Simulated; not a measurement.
# RhMn3NNb2F6, PBE: a self-consistent calculation at fixed positions

Program: an electronic-structure code (development build), plane waves with its own PAW datasets. The cell is a stack of two films. It was generated, and needn't be a real material.

## Input

Lengths are in Å, energies in eV and positions fractional. Keys for the starting density, mixing and convergence are left out.

```yaml
crystal:
  lattice:
    - [4.041269, -0.043939, 0.009015]
    - [-0.043939, 4.00123, -0.035784]
    - [0.027836, -0.110488, 12.14104]
  atoms:
    - { symbol: Rh, position: [0.366229, 0.435191, 0.084011], spin: 1.0 }
    - { symbol: Mn, position: [0.88864, 0.961979, 0.065381], spin: 4.5 }
    - { symbol: Mn, position: [0.363552, 0.943247, 0.252729], spin: 4.5 }
    - { symbol: Mn, position: [0.847171, 0.481096, 0.250037], spin: 4.5 }
    - { symbol: "N", position: [0.873003, 0.932749, 0.245591] }
    - { symbol: Nb, position: [0.904118, 0.484096, 0.584898], spin: 1.0 }
    - { symbol: Nb, position: [0.931856, 0.4574, 0.903427], spin: 1.0 }
    - { symbol: F, position: [0.428336, 0.506042, 0.574432] }
    - { symbol: F, position: [0.410356, 0.432687, 0.902612] }
    - { symbol: F, position: [0.922584, 0.936828, 0.588421] }
    - { symbol: F, position: [0.92532, 0.95407, 0.908613] }
    - { symbol: F, position: [0.871292, 0.502225, 0.424957] }
    - { symbol: F, position: [0.892062, 0.465522, 0.746954] }
kpoints:
  mp_grid: { grid: [5, 5, 2], shift: [0.5, 0.5, 0.5] }
magnetization:
  spin_polarized: true
scf:
  occupations: { method: fermi_dirac, width: 0.024 }
hamiltonian:
  pseudopotentials: { kind: paw }
  xc: pbe
basis:
  ecutwfc: 420
```

## Result

- Free energy: -32438.5706 eV per cell, -2495.2747 eV per atom (its zero depends on the PAW datasets)
- Energy extrapolated to zero smearing: -32438.5625 eV per cell
- Valence electrons: 135
- k-points at the start of the run: 25
- Spin: collinear
- Total spin moment of the cell: about 4.3 μB

Electrons near each atom are the smooth valence density's integral over a sphere (radii in Å: Rh 1.40, Mn 1.40, N 1.02, Nb 1.40, F 0.96). The spheres may overlap, only waves up to 11 Å⁻¹ are summed, and the values aren't ionic charges. The spin moments are the program's own, from other spheres that don't overlap.

| Atom | Electrons | Spin moment, μB |
|---|---|---|
| Rh 1 | 16.16 | 0.40 |
| Mn 2 | 14.50 | 2.88 |
| Mn 3 | 14.38 | 3.21 |
| Mn 4 | 14.67 | -2.83 |
| N 5 | 4.97 | -0.06 |
| Nb 6 | 12.20 | 0.66 |
| Nb 7 | 12.03 | -0.61 |
| F 8 | 6.79 | 0.04 |
| F 9 | 6.82 | -0.04 |
| F 10 | 6.84 | 0.02 |
| F 11 | 6.86 | -0.03 |
| F 12 | 6.75 | 0.01 |
| F 13 | 6.85 | -0.01 |

Long-wave Fourier components of the smooth valence density, as its integral over the cell times exp(-iG·r), in electrons:

| h k l | d, Å | Re | Im |
|---|---|---|---|
| 0 0 1 | 12.139 | 20.2 | -16.8 |
| 0 0 2 | 6.070 | 3.20 | -16.2 |
| 0 0 3 | 4.046 | -1.35 | 32.5 |
| 1 0 0 | 4.040 | 26.6 | 18.2 |
| 0 1 0 | 4.000 | -26.7 | -0.45 |
| 1 0 1 | 3.839 | -5.91 | 3.26 |
| 1 0 -1 | 3.829 | 2.70 | -16.4 |
| 0 1 -1 | 3.820 | 2.16 | 7.65 |
| 0 1 1 | 3.779 | 12.3 | -19.1 |
| 1 0 2 | 3.370 | -0.30 | 3.05 |
| 0 1 -2 | 3.368 | -7.17 | -0.33 |
| 1 0 -2 | 3.357 | 6.74 | -5.03 |
| 0 1 2 | 3.313 | -3.42 | -6.35 |
| 0 0 4 | 3.035 | 0.16 | -17.7 |

This state isn't known to be the ground state.
